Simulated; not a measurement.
# Pd4In2Ca4, revPBE: a self-consistent calculation at fixed positions

Program: an electronic-structure code (development build), plane waves with its own PAW datasets. The cell is a known structure type with other elements put in, at an estimated volume. It was generated, and needn't be a real material.

## Input

Lengths are in Å, energies in eV and positions fractional. Keys for the starting density, mixing and convergence are left out.

```yaml
crystal:
  lattice:
    - [4.92423566, 2.88467107, 0.0]
    - [4.92423566, -2.88467107, 0.0]
    - [1.70052024, 0.0, -7.91200079]
  atoms:
    - { symbol: Pd, position: [0.25906, 0.99462, 0.9992], spin: 1.0 }
    - { symbol: Pd, position: [0.00538, 0.74094, 0.5008], spin: 1.0 }
    - { symbol: Pd, position: [0.74094, 0.00538, 0.0008], spin: 1.0 }
    - { symbol: Pd, position: [0.99462, 0.25906, 0.4992], spin: 1.0 }
    - { symbol: In, position: [0.1215, 0.8785, 0.75], spin: 0.0 }
    - { symbol: In, position: [0.8785, 0.1215, 0.25], spin: 0.0 }
    - { symbol: Ca, position: [0.4777, 0.2181, 0.6537], spin: 0.0 }
    - { symbol: Ca, position: [0.7819, 0.5223, 0.8463], spin: 0.0 }
    - { symbol: Ca, position: [0.5223, 0.7819, 0.3463], spin: 0.0 }
    - { symbol: Ca, position: [0.2181, 0.4777, 0.1537], spin: 0.0 }
kpoints:
  mp_grid: { grid: [4, 4, 3], shift: [0.0, 0.0, 0.0] }
magnetization:
  spin_polarized: true
scf:
  occupations: { method: fermi_dirac }
hamiltonian:
  pseudopotentials: { kind: paw }
  xc: revpbe
basis:
  ecutwfc: 420
```

## Result

- Free energy: -46407.3795 eV per cell, -4640.7380 eV per atom (its zero depends on the PAW datasets)
- Energy extrapolated to zero smearing: -46407.3173 eV per cell
- Valence electrons: 138
- k-points at the start of the run: 17
- Spin: collinear, with every site's spin moment under 0.01 μB

Electrons near each atom are the smooth valence density's integral over a sphere (radii in Å: Pd 1.40, In 1.40, Ca 1.40). The spheres may overlap, only waves up to 11 Å⁻¹ are summed, and the values aren't ionic charges.

| Atom | Electrons |
|---|---|
| Pd 1 | 17.38 |
| Pd 2 | 17.38 |
| Pd 3 | 17.38 |
| Pd 4 | 17.38 |
| In 5 | 11.74 |
| In 6 | 11.74 |
| Ca 7 | 8.44 |
| Ca 8 | 8.44 |
| Ca 9 | 8.44 |
| Ca 10 | 8.44 |

Long-wave Fourier components of the smooth valence density, as its integral over the cell times exp(-iG·r), in electrons:

| h k l | d, Å | Re | Im |
|---|---|---|---|
| 0 1 0 | 4.949 | 31.7 | 0.00 |
| 1 0 0 | 4.949 | 31.7 | 0.00 |
| 1 1 0 | 4.814 | 8.94 | 0.00 |
| 0 1 1 | 4.416 | 17.4 | 0.00 |
| 1 0 1 | 4.416 | -17.4 | 0.00 |
| 0 1 -1 | 4.006 | 24.0 | 0.00 |
| 1 0 -1 | 4.006 | -24.0 | 0.00 |
| 0 0 2 | 3.956 | 27.5 | 0.00 |
| 1 1 2 | 3.430 | 7.28 | 0.00 |
| 0 1 2 | 3.267 | 2.72 | 0.00 |
| 1 0 2 | 3.267 | 2.72 | 0.00 |
| 0 1 -2 | 2.939 | 25.3 | 0.00 |
| 1 0 -2 | 2.939 | 25.3 | 0.00 |
| 1 -1 0 | 2.885 | -4.80 | 0.00 |

This state isn't known to be the ground state.
